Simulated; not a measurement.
# HfRb2F6, a composed functional: a self-consistent calculation at fixed positions

Program: an electronic-structure code (development build), plane waves with its own PAW datasets. The cell is a known structure type with other elements put in, then strained and with its atoms displaced. It was generated, and needn't be a real material.

## Input

Lengths are in Å, energies in eV and positions fractional. Keys for the starting density, mixing and convergence are left out.

```yaml
crystal:
  lattice:
    - [3.328179, 5.591214, -0.008306]
    - [-3.191303, 5.512189, -0.089806]
    - [0.063771, -0.044323, 4.993185]
  atoms:
    - { symbol: Hf, position: [0.993976, 0.002661, 0.008511] }
    - { symbol: Rb, position: [0.332392, 0.332133, 0.692911] }
    - { symbol: Rb, position: [0.666595, 0.670763, 0.298547] }
    - { symbol: F, position: [0.161646, 0.673076, 0.194515] }
    - { symbol: F, position: [0.163979, 0.153869, 0.203428] }
    - { symbol: F, position: [0.678182, 0.14948, 0.193645] }
    - { symbol: F, position: [0.840105, 0.319853, 0.807479] }
    - { symbol: F, position: [0.319106, 0.841079, 0.805039] }
    - { symbol: F, position: [0.830329, 0.845729, 0.80024] }
kpoints:
  mp_grid: { grid: [3, 3, 4], shift: [0.5, 0.0, 0.0] }
magnetization:
  spin_polarized: false
scf:
  occupations: { method: gaussian, width: 0.2027 }
  lower_state_search: "off"
hamiltonian:
  pseudopotentials: { kind: paw }
  xc:
    exchange: { pbe: { weight: 1.0, kappa: 0.462, mu: 0.1708 } }
    correlation: lyp
basis:
  ecutwfc: 420
```

## Result

- Free energy: -26928.0127 eV per cell, -2992.0014 eV per atom (its zero depends on the PAW datasets)
- Energy extrapolated to zero smearing: -26928.0127 eV per cell
- Valence electrons: 86
- k-points at the start of the run: 19
- Spin: not polarised

Electrons near each atom are the smooth valence density's integral over a sphere (radii in Å: Hf 1.40, Rb 1.40, F 0.96). The spheres may overlap, only waves up to 11 Å⁻¹ are summed, and the values aren't ionic charges.

| Atom | Electrons |
|---|---|
| Hf 1 | 24.26 |
| Rb 2 | 7.40 |
| Rb 3 | 7.40 |
| F 4 | 6.68 |
| F 5 | 6.70 |
| F 6 | 6.70 |
| F 7 | 6.68 |
| F 8 | 6.68 |
| F 9 | 6.69 |

Long-wave Fourier components of the smooth valence density, as its integral over the cell times exp(-iG·r), in electrons:

| h k l | d, Å | Re | Im |
|---|---|---|---|
| 1 0 0 | 5.681 | 23.5 | 0.83 |
| 0 1 0 | 5.560 | 24.7 | -0.17 |
| 1 1 0 | 5.550 | 23.0 | 0.77 |
| 0 0 1 | 4.991 | 30.3 | -1.28 |
| 1 0 1 | 3.774 | 22.8 | 0.14 |
| 0 1 -1 | 3.773 | 23.7 | 1.06 |
| 1 1 -1 | 3.745 | 23.2 | 0.94 |
| 1 0 -1 | 3.726 | 24.0 | 2.25 |
| 1 1 1 | 3.678 | 24.4 | -0.22 |
| 0 1 1 | 3.658 | 23.2 | -1.17 |
| 1 -1 0 | 3.258 | 15.9 | 1.85 |
| 2 1 0 | 3.252 | 15.8 | 0.21 |
| 1 2 0 | 3.184 | 15.6 | 0.04 |
| 2 0 0 | 2.841 | -4.10 | 0.99 |

This state isn't known to be the ground state.
